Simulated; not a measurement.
# BRb2C2, r2SCAN: a self-consistent calculation at fixed positions

Program: an electronic-structure code (development build), plane waves with its own PAW datasets. The cell is a known structure type with other elements put in, at an estimated volume. It was generated, and needn't be a real material.

## Input

Lengths are in Å, energies in eV and positions fractional. Keys for the starting density, mixing and convergence are left out.

```yaml
crystal:
  lattice:
    - [0.0, 3.99365, 0.0]
    - [3.99365, 0.0, 0.0]
    - [1.996825, 1.996825, -6.408584]
  atoms:
    - { symbol: B, position: [0.0, 0.0, 0.0] }
    - { symbol: Rb, position: [0.34759, 0.34759, 0.30482] }
    - { symbol: Rb, position: [0.65241, 0.65241, 0.69518] }
    - { symbol: C, position: [0.13816, 0.13816, 0.72368] }
    - { symbol: C, position: [0.86184, 0.86184, 0.27632] }
kpoints:
  mp_grid: { grid: [5, 5, 3], shift: [0.0, 0.0, 0.0] }
magnetization:
  spin_polarized: false
scf:
  occupations: { method: cold, width: 0.0652 }
  lower_state_search: "off"
hamiltonian:
  pseudopotentials: { kind: paw }
  xc: r2scan
basis:
  ecutwfc: 500
```

## Result

- Free energy: -7207.4619 eV per cell, -1441.4924 eV per atom (its zero depends on the PAW datasets)
- Energy extrapolated to zero smearing: -7207.4634 eV per cell
- Valence electrons: 29
- k-points at the start of the run: 24
- Spin: not polarised

Electrons near each atom are the smooth valence density's integral over a sphere (radii in Å: B 1.15, Rb 1.40, C 1.06). The spheres may overlap, only waves up to 11 Å⁻¹ are summed, and the values aren't ionic charges.

| Atom | Electrons |
|---|---|
| B 1 | 2.60 |
| Rb 2 | 7.56 |
| Rb 3 | 7.56 |
| C 4 | 3.38 |
| C 5 | 3.38 |

Long-wave Fourier components of the smooth valence density, as its integral over the cell times exp(-iG·r), in electrons:

| h k l | d, Å | Re | Im |
|---|---|---|---|
| 0 0 1 | 6.409 | -3.65 | 0.00 |
| 0 1 0 | 3.813 | -0.67 | 0.00 |
| 0 1 1 | 3.813 | -0.67 | 0.00 |
| 1 0 0 | 3.813 | -0.67 | 0.00 |
| 1 0 1 | 3.813 | -0.67 | 0.00 |
| 0 0 2 | 3.204 | -10.3 | 0.00 |
| 0 1 2 | 2.917 | 5.11 | 0.00 |
| 0 1 -1 | 2.917 | 5.11 | 0.00 |
| 1 0 2 | 2.917 | 5.11 | 0.00 |
| 1 0 -1 | 2.917 | 5.11 | 0.00 |
| 1 1 1 | 2.824 | 13.2 | 0.00 |
| 1 -1 0 | 2.824 | 13.2 | 0.00 |
| 1 1 0 | 2.584 | -2.05 | 0.00 |
| 1 1 2 | 2.584 | -2.05 | 0.00 |

This state isn't known to be the ground state.
